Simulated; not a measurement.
# Se8Al3BeLi4, r2SCAN: a self-consistent calculation at fixed positions

Program: an electronic-structure code (development build), plane waves with its own PAW datasets. The cell is a crystal's, with a point defect. It was generated, and needn't be a real material.

## Input

Lengths are in Å, energies in eV and positions fractional. Keys for the starting density, mixing and convergence are left out.

```yaml
crystal:
  lattice:
    - [6.594511, -0.13781, 0.182104]
    - [-0.166956, 8.243999, -0.254711]
    - [0.174119, -0.201025, 6.533618]
  atoms:
    - { symbol: Se, position: [0.079192, 0.076235, 0.674662] }
    - { symbol: Se, position: [0.904428, 0.873382, 0.13627] }
    - { symbol: Se, position: [0.437861, 0.610742, 0.1447] }
    - { symbol: Se, position: [0.53742, 0.387499, 0.633898] }
    - { symbol: Se, position: [0.390177, 0.117836, 0.129317] }
    - { symbol: Se, position: [0.619228, 0.862846, 0.591635] }
    - { symbol: Se, position: [0.098852, 0.63428, 0.609078] }
    - { symbol: Se, position: [0.93332, 0.356426, 0.097611] }
    - { symbol: Al, position: [0.056852, 0.087004, 0.994017] }
    - { symbol: Al, position: [0.896492, 0.865402, 0.520227] }
    - { symbol: Be, position: [0.379344, 0.58747, 0.486734] }
    - { symbol: Al, position: [0.600095, 0.350532, 0.98415] }
    - { symbol: Li, position: [0.093144, 0.623618, 0.985331] }
    - { symbol: Li, position: [0.933343, 0.390374, 0.473295] }
    - { symbol: Li, position: [0.404296, 0.116267, 0.502002] }
    - { symbol: Li, position: [0.550896, 0.867115, 0.001419] }
kpoints:
  mp_grid: { grid: [3, 3, 3], shift: [0.5, 0.0, 0.5] }
magnetization:
  spin_polarized: false
scf:
  occupations: { method: fermi_dirac }
  lower_state_search: "off"
hamiltonian:
  pseudopotentials: { kind: paw }
  xc: r2scan
basis:
  ecutwfc: 500
```

## Result

- Free energy: -46373.8753 eV per cell, -2898.3672 eV per atom (its zero depends on the PAW datasets)
- Energy extrapolated to zero smearing: -46373.7672 eV per cell
- Valence electrons: 151
- k-points at the start of the run: 14
- Spin: not polarised

Electrons near each atom are the smooth valence density's integral over a sphere (radii in Å: Se 1.40, Al 1.40, Be 1.31, Li 1.40). The spheres may overlap, only waves up to 11 Å⁻¹ are summed, and the values aren't ionic charges.

| Atom | Electrons |
|---|---|
| Se 1 | 15.42 |
| Se 2 | 15.25 |
| Se 3 | 15.09 |
| Se 4 | 15.14 |
| Se 5 | 15.18 |
| Se 6 | 15.40 |
| Se 7 | 15.30 |
| Se 8 | 15.22 |
| Al 9 | 2.74 |
| Al 10 | 3.17 |
| Be 11 | 2.00 |
| Al 12 | 2.07 |
| Li 13 | 2.80 |
| Li 14 | 2.70 |
| Li 15 | 2.88 |
| Li 16 | 2.83 |

Long-wave Fourier components of the smooth valence density, as its integral over the cell times exp(-iG·r), in electrons:

| h k l | d, Å | Re | Im |
|---|---|---|---|
| 0 1 0 | 8.227 | 3.08 | 4.36 |
| 1 0 0 | 6.584 | 1.16 | -3.10 |
| 0 0 1 | 6.517 | 1.13 | -0.20 |
| 0 1 -1 | 5.265 | -0.05 | -10.0 |
| 1 -1 0 | 5.240 | 12.4 | 1.24 |
| 1 1 0 | 5.046 | 0.93 | 4.26 |
| 0 1 1 | 4.966 | 2.36 | -7.56 |
| 1 0 1 | 4.758 | 7.28 | 3.91 |
| 1 0 -1 | 4.515 | 3.07 | -4.59 |
| 1 -1 1 | 4.253 | 3.69 | 4.93 |
| 0 2 0 | 4.114 | 7.22 | 2.35 |
| 1 1 1 | 3.997 | -3.02 | -3.69 |
| 1 1 -1 | 3.983 | 2.88 | -17.6 |
| 1 -1 -1 | 3.933 | -5.14 | -1.81 |

This state isn't known to be the ground state.
